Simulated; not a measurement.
# Cs2As2Cu2Se6, a composed functional: a self-consistent calculation at fixed positions

Program: an electronic-structure code (development build), plane waves with its own PAW datasets. The cell is a known structure type with other elements put in, at an estimated volume. It was generated, and needn't be a real material.

## Input

Lengths are in Å, energies in eV and positions fractional. Keys for the starting density, mixing and convergence are left out.

```yaml
crystal:
  lattice:
    - [4.17828, 0.0, 0.0]
    - [2.08914, -7.957716, 0.0]
    - [0.0, 0.0, -10.806685]
  atoms:
    - { symbol: Cs, position: [0.74208, 0.51584, 0.75] }
    - { symbol: Cs, position: [0.25792, 0.48416, 0.25] }
    - { symbol: As, position: [0.0, 0.0, 0.0] }
    - { symbol: As, position: [0.0, 0.0, 0.5] }
    - { symbol: Cu, position: [0.46548, 0.06904, 0.75] }
    - { symbol: Cu, position: [0.53452, 0.93096, 0.25] }
    - { symbol: Se, position: [0.38121, 0.23758, 0.94283] }
    - { symbol: Se, position: [0.61879, 0.76242, 0.44283] }
    - { symbol: Se, position: [0.61879, 0.76242, 0.05717] }
    - { symbol: Se, position: [0.38121, 0.23758, 0.55717] }
    - { symbol: Se, position: [0.05695, 0.8861, 0.75] }
    - { symbol: Se, position: [0.94305, 0.1139, 0.25] }
kpoints:
  mp_grid: { grid: [5, 3, 2], shift: [0.5, 0.0, 0.5] }
magnetization:
  spin_polarized: false
scf:
  occupations: { method: fermi_dirac }
  lower_state_search: "off"
hamiltonian:
  pseudopotentials: { kind: paw }
  xc:
    exchange: { pbe: { weight: 1.0, kappa: 0.598, mu: 0.2501 } }
    correlation: lda
basis:
  ecutwfc: 420
```

## Result

- Free energy: -67761.1507 eV per cell, -5646.7626 eV per atom (its zero depends on the PAW datasets)
- Energy extrapolated to zero smearing: -67760.9625 eV per cell
- Valence electrons: 182
- k-points at the start of the run: 8
- Spin: not polarised

Electrons near each atom are the smooth valence density's integral over a sphere (radii in Å: Cs 1.40, As 1.40, Cu 1.40, Se 1.40). The spheres may overlap, only waves up to 11 Å⁻¹ are summed, and the values aren't ionic charges.

| Atom | Electrons |
|---|---|
| Cs 1 | 6.70 |
| Cs 2 | 6.70 |
| As 3 | 13.50 |
| As 4 | 13.50 |
| Cu 5 | 18.41 |
| Cu 6 | 18.41 |
| Se 7 | 14.92 |
| Se 8 | 14.92 |
| Se 9 | 14.92 |
| Se 10 | 14.92 |
| Se 11 | 14.96 |
| Se 12 | 14.96 |

Long-wave Fourier components of the smooth valence density, as its integral over the cell times exp(-iG·r), in electrons:

| h k l | d, Å | Re | Im |
|---|---|---|---|
| 0 1 0 | 7.958 | 73.4 | 0.00 |
| 0 1 1 | 6.408 | 14.9 | 0.00 |
| 0 1 -1 | 6.408 | -14.9 | 0.00 |
| 0 0 2 | 5.403 | -6.77 | 0.00 |
| 0 1 2 | 4.470 | -12.5 | 0.00 |
| 0 1 -2 | 4.470 | -12.5 | 0.00 |
| 1 0 0 | 4.041 | -22.5 | 0.00 |
| 1 1 0 | 4.041 | -22.5 | 0.00 |
| 0 2 0 | 3.979 | 6.18 | 0.00 |
| 1 0 1 | 3.785 | 18.6 | 0.00 |
| 1 0 -1 | 3.785 | -18.6 | 0.00 |
| 1 1 1 | 3.785 | -18.6 | 0.00 |
| 1 1 -1 | 3.785 | 18.6 | 0.00 |
| 0 2 1 | 3.734 | 4.12 | 0.00 |

This state isn't known to be the ground state.
